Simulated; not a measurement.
# Yb2Au, r2SCAN +U: a self-consistent calculation at fixed positions

Program: an electronic-structure code (development build), plane waves with its own PAW datasets. The cell is a known structure type with other elements put in, at an estimated volume. It was generated, and needn't be a real material.

## Input

Lengths are in Å, energies in eV and positions fractional. Keys for the starting density, mixing and convergence are left out.

```yaml
crystal:
  lattice:
    - [0.0, 3.395154, 0.0]
    - [3.395154, 0.0, 0.0]
    - [1.697577, 1.697577, -6.097857]
  atoms:
    - { symbol: Yb, position: [0.34, 0.34, 0.32] }
    - { symbol: Yb, position: [0.66, 0.66, 0.68] }
    - { symbol: Au, position: [0.0, 0.0, 0.0] }
kpoints:
  mp_grid: { grid: [6, 6, 3], shift: [0.5, 0.5, 0.5] }
magnetization:
  spin_polarized: false
scf:
  occupations: { method: fermi_dirac }
hamiltonian:
  pseudopotentials: { kind: paw }
  xc: r2scan
  hubbard:
    projectors: all-electron-ortho-atomic
    sites: [{ species: Yb, l: f, u: 8.27, j: 0.79 }]
basis:
  ecutwfc: 500
```

## Result

- Free energy: -40775.2339 eV per cell, -13591.7446 eV per atom (its zero depends on the PAW datasets)
- Energy extrapolated to zero smearing: -40775.2012 eV per cell
- Valence electrons: 67
- k-points at the start of the run: 33
- Spin: not polarised

Electrons near each atom are the smooth valence density's integral over a sphere (radii in Å: Yb 1.40, Au 1.40). The spheres may overlap, only waves up to 11 Å⁻¹ are summed, and the values aren't ionic charges.

| Atom | Electrons |
|---|---|
| Yb 1 | 22.26 |
| Yb 2 | 22.26 |
| Au 3 | 17.92 |

Eigenvalues of the Hubbard occupation matrices (for one spin):

- Yb 1 4f: 0.99 0.99 0.99 0.99 0.99 1.00 1.00
- Yb 2 4f: 0.99 0.99 0.99 0.99 0.99 1.00 1.00

Long-wave Fourier components of the smooth valence density, as the integral over the cell of the density times exp(-iG·r), in electrons:

| h k l | d, Å | Re | Im |
|---|---|---|---|
| 0 0 1 | 6.098 | -1.49 | 0.00 |
| 0 1 0 | 3.271 | -5.92 | 0.00 |
| 0 1 1 | 3.271 | -5.91 | 0.00 |
| 1 0 0 | 3.271 | -5.92 | 0.00 |
| 1 0 1 | 3.271 | -5.91 | 0.00 |
| 0 0 2 | 3.049 | -9.42 | 0.00 |
| 0 1 2 | 2.606 | 40.1 | 0.00 |
| 0 1 -1 | 2.606 | 40.1 | 0.00 |
| 1 0 2 | 2.606 | 40.1 | 0.00 |
| 1 0 -1 | 2.606 | 40.1 | 0.00 |
| 1 1 1 | 2.401 | 37.7 | 0.00 |
| 1 -1 0 | 2.401 | 37.7 | 0.00 |
| 1 1 0 | 2.234 | -3.13 | 0.00 |
| 1 1 2 | 2.234 | -3.12 | 0.00 |

This state isn't known to be the ground state.
